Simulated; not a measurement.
# K2MnSe2O6, a composed functional: a self-consistent calculation at fixed positions

Program: an electronic-structure code (development build), plane waves with its own PAW datasets. The cell is a crystal's, with a point defect. It was generated, and needn't be a real material.

## Input

Lengths are in Å, energies in eV and positions fractional. Keys for the starting density, mixing and convergence are left out.

```yaml
crystal:
  lattice:
    - [2.784661, 4.956846, -0.075774]
    - [-2.849406, 4.994227, 0.040577]
    - [-0.107354, -3.339544, 6.219965]
  atoms:
    - { symbol: K, position: [0.224999, 0.184661, 0.586389] }
    - { symbol: K, position: [0.793257, 0.809042, 0.404517] }
    - { symbol: Mn, position: [0.024077, 0.982135, 0.999095] }
    - { symbol: Se, position: [0.629651, 0.626748, 0.877767] }
    - { symbol: O, position: [0.420647, 0.365551, 0.130039] }
    - { symbol: O, position: [0.754386, 0.266928, 0.737031] }
    - { symbol: O, position: [0.735365, 0.749451, 0.766214] }
    - { symbol: O, position: [0.279997, 0.756934, 0.765879] }
    - { symbol: Se, position: [0.274933, 0.711524, 0.245538] }
    - { symbol: O, position: [0.712711, 0.243462, 0.216129] }
    - { symbol: O, position: [0.221114, 0.264511, 0.224775] }
kpoints:
  mp_grid: { grid: [4, 4, 3], shift: [0.0, 0.0, 0.5] }
magnetization:
  spin_polarized: false
scf:
  occupations: { method: methfessel_paxton, width: 0.0134 }
  lower_state_search: "off"
hamiltonian:
  pseudopotentials: { kind: paw }
  xc: { exchange: r2scan, correlation: pbe }
basis:
  ecutwfc: 500
```

## Result

- Free energy: -21346.0264 eV per cell, -1940.5479 eV per atom (its zero depends on the PAW datasets)
- Energy extrapolated to zero smearing: -21346.0263 eV per cell
- Valence electrons: 101
- k-points at the start of the run: 26
- Spin: not polarised

Electrons near each atom are the smooth valence density's integral over a sphere (radii in Å: K 1.40, Mn 1.40, Se 1.40, O 0.95). The spheres may overlap, only waves up to 11 Å⁻¹ are summed, and the values aren't ionic charges.

| Atom | Electrons |
|---|---|
| K 1 | 7.87 |
| K 2 | 7.89 |
| Mn 3 | 14.14 |
| Se 4 | 16.86 |
| O 5 | 5.87 |
| O 6 | 5.67 |
| O 7 | 5.81 |
| O 8 | 5.83 |
| Se 9 | 15.77 |
| O 10 | 5.75 |
| O 11 | 5.43 |

Long-wave Fourier components of the smooth valence density, as its integral over the cell times exp(-iG·r), in electrons:

| h k l | d, Å | Re | Im |
|---|---|---|---|
| 0 0 1 | 6.204 | 17.8 | -3.04 |
| 1 1 -1 | 4.816 | 1.03 | 2.18 |
| 0 1 0 | 4.803 | 1.27 | 14.9 |
| 1 0 0 | 4.668 | -1.90 | -2.82 |
| 1 0 -1 | 4.388 | 19.9 | 5.32 |
| 1 1 0 | 4.374 | 19.9 | -8.38 |
| 0 1 -1 | 4.298 | 4.55 | 6.09 |
| 0 1 1 | 3.440 | -5.62 | 4.26 |
| 1 1 -2 | 3.411 | -19.2 | 2.39 |
| 1 0 1 | 3.300 | -17.3 | 0.45 |
| 0 0 2 | 3.102 | -17.8 | 3.92 |
| 1 0 -2 | 3.016 | 32.0 | 7.85 |
| 1 1 1 | 2.970 | 34.4 | -12.3 |
| 0 1 -2 | 2.925 | 38.1 | -1.06 |

This state isn't known to be the ground state.
